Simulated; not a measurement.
# Pt2ZnIn, a composed functional: a self-consistent calculation at fixed positions

Program: an electronic-structure code (development build), plane waves with its own PAW datasets. The cell is a known structure type with other elements put in, at an estimated volume, with no exact symmetry. It was generated, and needn't be a real material.

## Input

Lengths are in Å, energies in eV and positions fractional. Keys for the starting density, mixing and convergence are left out.

```yaml
crystal:
  lattice:
    - [2.98479472, -0.03849514, -0.0152038]
    - [-0.03849514, 2.94657609, 0.01299875]
    - [-0.0379581, 0.03245195, 7.28750992]
  atoms:
    - { symbol: Pt, position: [0.505023, 0.457146, 0.219122] }
    - { symbol: Pt, position: [0.479579, 0.496186, 0.773982] }
    - { symbol: Zn, position: [0.941572, 0.937517, 0.010489] }
    - { symbol: In, position: [0.009035, 0.030017, 0.512607] }
kpoints:
  mp_grid: { grid: [6, 6, 3], shift: [0.5, 0.0, 0.5] }
magnetization:
  spin_polarized: false
scf:
  occupations: { method: fermi_dirac }
  lower_state_search: "off"
hamiltonian:
  pseudopotentials: { kind: paw }
  xc: { exchange: { b88: 0.66, pbe: 0.34 }, correlation: vwn5 }
basis:
  ecutwfc: 420
```

## Result

- Free energy: -34310.1006 eV per cell, -8577.5252 eV per atom (its zero depends on the PAW datasets)
- Energy extrapolated to zero smearing: -34310.0698 eV per cell
- Valence electrons: 61
- k-points at the start of the run: 54
- Spin: not polarised

Electrons near each atom are the smooth valence density's integral over a sphere (radii in Å: Pt 1.40, Zn 1.40, In 1.40). The spheres may overlap, only waves up to 11 Å⁻¹ are summed, and the values aren't ionic charges.

| Atom | Electrons |
|---|---|
| Pt 1 | 17.11 |
| Pt 2 | 17.09 |
| Zn 3 | 11.65 |
| In 4 | 11.63 |

Long-wave Fourier components of the smooth valence density, as its integral over the cell times exp(-iG·r), in electrons:

| h k l | d, Å | Re | Im |
|---|---|---|---|
| 0 0 1 | 7.287 | 5.18 | 0.30 |
| 0 0 2 | 3.643 | -6.07 | -3.67 |
| 1 0 0 | 2.984 | -6.25 | 1.57 |
| 0 1 0 | 2.946 | -6.05 | -1.31 |
| 1 0 -1 | 2.771 | -4.73 | 3.13 |
| 1 0 1 | 2.752 | -1.04 | 3.22 |
| 0 1 1 | 2.739 | -4.81 | 3.46 |
| 0 1 -1 | 2.723 | -0.65 | 4.20 |
| 0 0 3 | 2.429 | -7.12 | -0.59 |
| 1 0 -2 | 2.320 | 26.8 | 4.08 |
| 0 1 2 | 2.300 | 26.3 | 2.59 |
| 1 0 2 | 2.297 | 27.8 | 1.86 |
| 0 1 -2 | 2.281 | 27.1 | 4.95 |
| 1 -1 0 | 2.124 | 25.7 | -0.86 |

This state isn't known to be the ground state.
